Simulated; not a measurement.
# K2TeBr5Cl, a composed functional: a self-consistent calculation at fixed positions

Program: an electronic-structure code (development build), plane waves with its own PAW datasets. The cell is a crystal's, with a point defect. It was generated, and needn't be a real material.

## Input

Lengths are in Å, energies in eV and positions fractional. Keys for the starting density, mixing and convergence are left out.

```yaml
crystal:
  lattice:
    - [0.244908, 5.789309, 5.417882]
    - [5.552493, 0.301734, 5.361056]
    - [5.47313, 5.65312, 0.381097]
  atoms:
    - { symbol: K, position: [0.252684, 0.265127, 0.26109] }
    - { symbol: K, position: [0.730766, 0.74806, 0.778629] }
    - { symbol: Te, position: [0.01323, 0.989036, 0.023238] }
    - { symbol: Br, position: [0.728219, 0.231741, 0.274172] }
    - { symbol: Br, position: [0.23433, 0.746021, 0.277606] }
    - { symbol: Br, position: [0.24889, 0.755978, 0.749234] }
    - { symbol: Br, position: [0.752769, 0.245132, 0.762834] }
    - { symbol: Cl, position: [0.232593, 0.230655, 0.755891] }
    - { symbol: Br, position: [0.779155, 0.759324, 0.22348] }
kpoints:
  mp_grid: { grid: [3, 3, 3], shift: [0.0, 0.0, 0.5] }
magnetization:
  spin_polarized: false
scf:
  occupations: { method: fermi_dirac }
  lower_state_search: "off"
hamiltonian:
  pseudopotentials: { kind: paw }
  xc: { exchange: b88, correlation: lda }
basis:
  ecutwfc: 420
```

## Result

- Free energy: -25469.6744 eV per cell, -2829.9638 eV per atom (its zero depends on the PAW datasets)
- Energy extrapolated to zero smearing: -25469.6744 eV per cell
- Valence electrons: 76
- k-points at the start of the run: 14
- Spin: not polarised

Electrons near each atom are the smooth valence density's integral over a sphere (radii in Å: K 1.40, Te 1.40, Br 1.40, Cl 1.28). The spheres may overlap, only waves up to 11 Å⁻¹ are summed, and the values aren't ionic charges.

| Atom | Electrons |
|---|---|
| K 1 | 7.78 |
| K 2 | 7.78 |
| Te 3 | 14.00 |
| Br 4 | 6.10 |
| Br 5 | 6.10 |
| Br 6 | 6.09 |
| Br 7 | 6.07 |
| Cl 8 | 6.29 |
| Br 9 | 6.21 |

Long-wave Fourier components of the smooth valence density, as its integral over the cell times exp(-iG·r), in electrons:

| h k l | d, Å | Re | Im |
|---|---|---|---|
| 1 1 1 | 6.572 | 17.1 | -2.29 |
| 1 0 0 | 6.181 | 14.1 | -1.48 |
| 0 1 0 | 6.106 | 14.6 | 0.68 |
| 0 0 1 | 5.969 | 13.8 | -1.41 |
| 1 0 1 | 5.555 | 9.71 | -0.68 |
| 0 1 1 | 5.381 | 9.87 | 1.73 |
| 1 1 0 | 5.179 | 9.18 | 1.52 |
| 2 1 1 | 3.949 | 14.1 | -2.73 |
| 1 1 2 | 3.917 | 14.5 | -3.30 |
| 1 2 1 | 3.848 | 14.3 | -4.65 |
| 1 -1 0 | 3.815 | 15.0 | -1.49 |
| 0 1 -1 | 3.646 | 13.6 | 3.07 |
| 1 0 -1 | 3.626 | 13.9 | 3.55 |
| 2 1 2 | 3.444 | 10.2 | -4.13 |

This state isn't known to be the ground state.
